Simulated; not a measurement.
# CrB2O6Mg, r2SCAN +U: a self-consistent calculation at fixed positions

Program: an electronic-structure code (development build), plane waves with its own PAW datasets. The cell is a known structure type with other elements put in, at an estimated volume. It was generated, and needn't be a real material.

## Input

Lengths are in Å, energies in eV and positions fractional. Keys for the starting density, mixing and convergence are left out.

```yaml
crystal:
  lattice:
    - [2.229367, 3.861376, 0.0]
    - [-2.229367, 3.861376, 0.0]
    - [-2.229367, 1.287122, 4.714182]
  atoms:
    - { symbol: Cr, position: [0.5, 0.0, 0.5] }
    - { symbol: B, position: [0.27, 0.46, 0.81] }
    - { symbol: B, position: [0.73, 0.54, 0.19] }
    - { symbol: O, position: [0.524, 0.243, 0.735] }
    - { symbol: O, position: [0.233, 0.789, 0.735] }
    - { symbol: O, position: [0.978, 0.498, 0.735] }
    - { symbol: O, position: [0.476, 0.757, 0.265] }
    - { symbol: O, position: [0.767, 0.211, 0.265] }
    - { symbol: O, position: [0.022, 0.502, 0.265] }
    - { symbol: Mg, position: [0.0, 0.0, 0.0] }
kpoints:
  mp_grid: { grid: [5, 5, 4], shift: [0.0, 0.5, 0.0] }
magnetization:
  spin_polarized: true
scf:
  occupations: { method: fermi_dirac, width: 0.0144 }
hamiltonian:
  pseudopotentials: { kind: paw }
  xc: r2scan
  hubbard:
    projectors: all-electron-ortho-atomic
    sites: [{ species: Cr, l: d, u_eff: 5.63 }]
    double_counting: amf
basis:
  ecutwfc: 500
```

## Result

- Free energy: -9039.7580 eV per cell, -903.9758 eV per atom (its zero depends on the PAW datasets)
- Energy extrapolated to zero smearing: -9039.7565 eV per cell
- Valence electrons: 66
- k-points at the start of the run: 51
- Spin: collinear
- Total spin moment of the cell: about 0.0 μB

Electrons near each atom are the smooth valence density's integral over a sphere (radii in Å: Cr 1.40, B 1.15, O 0.95, Mg 1.40). The spheres may overlap, only waves up to 11 Å⁻¹ are summed, and the values aren't ionic charges. The spin moments are the program's own, from other spheres that don't overlap.

| Atom | Electrons | Spin moment, μB |
|---|---|---|
| Cr 1 | 13.70 | -0.70 |
| B 2 | 6.93 | 0.00 |
| B 3 | 6.93 | 0.00 |
| O 4 | 6.05 | 0.08 |
| O 5 | 6.03 | 0.10 |
| O 6 | 6.03 | 0.08 |
| O 7 | 6.05 | 0.08 |
| O 8 | 6.03 | 0.10 |
| O 9 | 6.03 | 0.08 |
| Mg 10 | 9.99 | 0.00 |

Eigenvalues of the Hubbard occupation matrices (spin up; spin down):

- Cr 1 3d: 0.06 0.07 0.25 0.30 0.99; 0.07 0.21 0.27 0.96 0.97

Long-wave Fourier components of the smooth valence density, as its integral over the cell times exp(-iG·r), in electrons:

| h k l | d, Å | Re | Im |
|---|---|---|---|
| 0 0 1 | 4.714 | -4.71 | 0.00 |
| 0 1 1 | 3.725 | -1.79 | 0.00 |
| 1 0 0 | 3.725 | -1.86 | 0.00 |
| 1 1 0 | 3.725 | -1.81 | 0.00 |
| 1 0 -1 | 3.389 | 7.72 | 0.00 |
| 1 1 1 | 3.389 | 7.68 | 0.00 |
| 0 1 0 | 3.389 | 7.72 | 0.00 |
| 0 1 2 | 2.608 | 22.4 | 0.00 |
| 1 0 1 | 2.608 | 22.4 | 0.00 |
| 1 1 -1 | 2.608 | 22.4 | 0.00 |
| 0 0 2 | 2.357 | -9.44 | 0.00 |
| 1 1 2 | 2.282 | -1.85 | 0.00 |
| 0 1 -1 | 2.282 | -1.84 | 0.00 |
| 1 0 -2 | 2.282 | -1.85 | 0.00 |

This state isn't known to be the ground state.
